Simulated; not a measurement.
# Th2Si2O8, PBE: a self-consistent calculation at fixed positions

Program: an electronic-structure code (development build), plane waves with its own PAW datasets. The cell is strained, with displaced atoms. It was generated, and needn't be a real material.

## Input

Lengths are in Å, energies in eV and positions fractional. Keys for the starting density, mixing and convergence are left out.

```yaml
crystal:
  lattice:
    - [-3.324719, 3.486189, 3.043134]
    - [3.474858, -3.48177, 3.207627]
    - [3.434908, 3.59196, -3.038146]
  atoms:
    - { symbol: Th, position: [0.876309, 0.125674, 0.74958] }
    - { symbol: Th, position: [0.121998, 0.872335, 0.241896] }
    - { symbol: Si, position: [0.377865, 0.623466, 0.750806] }
    - { symbol: Si, position: [0.623921, 0.376299, 0.250709] }
    - { symbol: O, position: [0.286172, 0.213696, 0.074527] }
    - { symbol: O, position: [0.214767, 0.633593, 0.929719] }
    - { symbol: O, position: [0.638262, 0.211274, 0.427465] }
    - { symbol: O, position: [0.210491, 0.278486, 0.569601] }
    - { symbol: O, position: [0.707512, 0.786334, 0.920768] }
    - { symbol: O, position: [0.791624, 0.708771, 0.422572] }
    - { symbol: O, position: [0.366549, 0.79099, 0.574608] }
    - { symbol: O, position: [0.793784, 0.366854, 0.073034] }
kpoints:
  mp_grid: { grid: [4, 4, 4], shift: [0.5, 0.0, 0.5] }
magnetization:
  spin_polarized: false
scf:
  occupations: { method: fermi_dirac }
  lower_state_search: "off"
hamiltonian:
  pseudopotentials: { kind: paw }
  xc: pbe
basis:
  ecutwfc: 420
```

## Result

- Free energy: -32297.8942 eV per cell, -2691.4912 eV per atom (its zero depends on the PAW datasets)
- Energy extrapolated to zero smearing: -32297.8942 eV per cell
- Valence electrons: 80
- k-points at the start of the run: 32
- Spin: not polarised

Electrons near each atom are the smooth valence density's integral over a sphere (radii in Å: Th 1.40, Si 1.40, O 0.95). The spheres may overlap, only waves up to 11 Å⁻¹ are summed, and the values aren't ionic charges.

| Atom | Electrons |
|---|---|
| Th 1 | 8.67 |
| Th 2 | 8.67 |
| Si 3 | 7.83 |
| Si 4 | 7.82 |
| O 5 | 5.89 |
| O 6 | 5.95 |
| O 7 | 5.88 |
| O 8 | 5.88 |
| O 9 | 5.93 |
| O 10 | 5.92 |
| O 11 | 5.87 |
| O 12 | 5.93 |

Long-wave Fourier components of the smooth valence density, as its integral over the cell times exp(-iG·r), in electrons:

| h k l | d, Å | Re | Im |
|---|---|---|---|
| 0 0 1 | 5.020 | 0.31 | -0.11 |
| 1 -1 0 | 4.864 | 0.12 | 0.07 |
| 0 1 0 | 4.747 | 2.53 | -0.04 |
| 1 0 0 | 4.683 | 2.76 | 0.04 |
| 0 1 -1 | 4.682 | -3.22 | 0.03 |
| 1 0 -1 | 4.523 | 3.01 | 0.06 |
| 1 -1 1 | 3.538 | -21.2 | 0.44 |
| 1 -1 -1 | 3.451 | 20.5 | 0.28 |
| 1 1 -1 | 3.123 | -0.28 | 0.00 |
| 1 0 1 | 2.867 | 6.04 | -0.74 |
| 0 1 1 | 2.857 | -6.60 | 0.68 |
| 0 1 -2 | 2.815 | 5.86 | -0.03 |
| 1 -2 1 | 2.807 | 6.83 | -0.10 |
| 1 -2 0 | 2.799 | 6.35 | 0.42 |

This state isn't known to be the ground state.
